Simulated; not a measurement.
# Pd6Be2, PBE with spin-orbit coupling: a self-consistent calculation at fixed positions

Program: an electronic-structure code (development build), plane waves with its own PAW datasets. The cell is a known structure type with other elements put in, at an estimated volume. It was generated, and needn't be a real material.

## Input

Lengths are in Å, energies in eV and positions fractional. Keys for the starting density, mixing and convergence are left out.

```yaml
crystal:
  lattice:
    - [5.23728747, 0.0, 0.0]
    - [0.0, 4.31239262, 0.0]
    - [0.0, 0.0, 4.60934264]
  atoms:
    - { symbol: Pd, position: [0.0, 0.5, 0.345], spin: 1, spin_axis: [0.0, 0.0, 1.0] }
    - { symbol: Pd, position: [0.5, 0.0, 0.655], spin: -1, spin_axis: [0.0, 0.0, 1.0] }
    - { symbol: Pd, position: [0.25, 0.0, 0.155], spin: 1, spin_axis: [0.0, 0.0, 1.0] }
    - { symbol: Pd, position: [0.75, 0.0, 0.155], spin: -1, spin_axis: [0.0, 0.0, 1.0] }
    - { symbol: Pd, position: [0.75, 0.5, 0.845], spin: 1, spin_axis: [0.0, 0.0, 1.0] }
    - { symbol: Pd, position: [0.25, 0.5, 0.845], spin: -1, spin_axis: [0.0, 0.0, 1.0] }
    - { symbol: Be, position: [0.0, 0.0, 0.655] }
    - { symbol: Be, position: [0.5, 0.5, 0.345] }
kpoints:
  mp_grid: { grid: [4, 4, 4], shift: [0.0, 0.5, 0.0] }
magnetization:
  noncollinear: true
  spin_orbit: true
scf:
  occupations: { method: methfessel_paxton, width: 0.0195 }
hamiltonian:
  pseudopotentials: { kind: paw_fr }
  xc: pbe
basis:
  ecutwfc: 420
```

## Result

- Free energy: -42036.0235 eV per cell, -5254.5029 eV per atom (its zero depends on the PAW datasets)
- Energy extrapolated to zero smearing: -42036.0236 eV per cell
- Valence electrons: 112
- k-points at the start of the run: 40
- Spin: spinor wavefunctions, with every site's spin moment under 0.01 μB

Electrons near each atom are the smooth valence density's integral over a sphere (radii in Å: Pd 1.40, Be 1.31). The spheres may overlap, only waves up to 11 Å⁻¹ are summed, and the values aren't ionic charges.

| Atom | Electrons |
|---|---|
| Pd 1 | 17.52 |
| Pd 2 | 17.52 |
| Pd 3 | 17.56 |
| Pd 4 | 17.56 |
| Pd 5 | 17.56 |
| Pd 6 | 17.56 |
| Be 7 | 1.77 |
| Be 8 | 1.77 |

Long-wave Fourier components of the smooth valence density, as its integral over the cell times exp(-iG·r), in electrons:

| h k l | d, Å | Re | Im |
|---|---|---|---|
| 0 0 1 | 4.609 | 15.3 | 0.00 |
| 1 0 1 | 3.460 | 0.00 | -20.1 |
| 1 0 -1 | 3.460 | 0.00 | 20.1 |
| 1 1 0 | 3.329 | -23.7 | 0.00 |
| 1 -1 0 | 3.329 | -23.7 | 0.00 |
| 0 1 1 | 3.149 | 0.00 | -19.0 |
| 0 1 -1 | 3.149 | 0.00 | 19.0 |
| 1 1 1 | 2.699 | 11.5 | 0.00 |
| 1 1 -1 | 2.699 | 11.5 | 0.00 |
| 1 -1 1 | 2.699 | 11.5 | 0.00 |
| 1 -1 -1 | 2.699 | 11.5 | 0.00 |
| 2 0 0 | 2.619 | -20.0 | 0.00 |
| 0 0 2 | 2.305 | -19.8 | 0.00 |
| 2 0 1 | 2.277 | -29.9 | 0.00 |

This state isn't known to be the ground state.
